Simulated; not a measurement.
# Ru4Ge4, a composed functional: a self-consistent calculation at fixed positions

Program: an electronic-structure code (development build), plane waves with its own PAW datasets. The cell is a known structure type with other elements put in, at an estimated volume. It was generated, and needn't be a real material.

## Input

Lengths are in Å, energies in eV and positions fractional. Keys for the starting density, mixing and convergence are left out.

```yaml
crystal:
  lattice:
    - [5.475853, 0.0, 0.0]
    - [0.0, 3.401096, 0.0]
    - [0.0, 0.0, 6.044402]
  atoms:
    - { symbol: Ru, position: [0.0053, 0.25, 0.2037] }
    - { symbol: Ru, position: [0.4947, 0.75, 0.7037] }
    - { symbol: Ru, position: [0.5053, 0.25, 0.2963] }
    - { symbol: Ru, position: [0.9947, 0.75, 0.7963] }
    - { symbol: Ge, position: [0.1992, 0.25, 0.5808] }
    - { symbol: Ge, position: [0.3008, 0.75, 0.0808] }
    - { symbol: Ge, position: [0.6992, 0.25, 0.9192] }
    - { symbol: Ge, position: [0.8008, 0.75, 0.4192] }
kpoints:
  mp_grid: { grid: [4, 5, 3], shift: [0.0, 0.5, 0.5] }
magnetization:
  spin_polarized: false
scf:
  occupations: { method: gaussian, width: 0.1016 }
  lower_state_search: "off"
hamiltonian:
  pseudopotentials: { kind: paw }
  xc: { exchange: r2scan, correlation: pbe }
basis:
  ecutwfc: 500
```

## Result

- Free energy: -40770.2179 eV per cell, -5096.2772 eV per atom (its zero depends on the PAW datasets)
- Energy extrapolated to zero smearing: -40770.2051 eV per cell
- Valence electrons: 120
- k-points at the start of the run: 18
- Spin: not polarised

Electrons near each atom are the smooth valence density's integral over a sphere (radii in Å: Ru 1.40, Ge 1.40). The spheres may overlap, only waves up to 11 Å⁻¹ are summed, and the values aren't ionic charges.

| Atom | Electrons |
|---|---|
| Ru 1 | 15.62 |
| Ru 2 | 15.62 |
| Ru 3 | 15.62 |
| Ru 4 | 15.62 |
| Ge 5 | 13.60 |
| Ge 6 | 13.60 |
| Ge 7 | 13.60 |
| Ge 8 | 13.60 |

Long-wave Fourier components of the smooth valence density, as the integral over the cell of the density times exp(-iG·r), in electrons:

| h k l | d, Å | Re | Im |
|---|---|---|---|
| 1 0 1 | 4.058 | 1.52 | 0.00 |
| 1 0 -1 | 4.058 | 1.52 | 0.00 |
| 0 0 2 | 3.022 | -12.2 | 0.00 |
| 0 1 1 | 2.964 | -18.1 | 0.00 |
| 0 1 -1 | 2.964 | 18.1 | 0.00 |
| 2 0 0 | 2.738 | 5.89 | 0.00 |
| 1 0 2 | 2.646 | -29.4 | 0.00 |
| 1 0 -2 | 2.646 | 29.4 | 0.00 |
| 1 1 1 | 2.607 | 29.1 | 0.00 |
| 1 1 -1 | 2.607 | 29.1 | 0.00 |
| 1 -1 1 | 2.607 | -29.1 | 0.00 |
| 1 -1 -1 | 2.607 | -29.1 | 0.00 |
| 2 0 1 | 2.494 | 8.02 | 0.00 |
| 2 0 -1 | 2.494 | -8.02 | 0.00 |

This state isn't known to be the ground state.
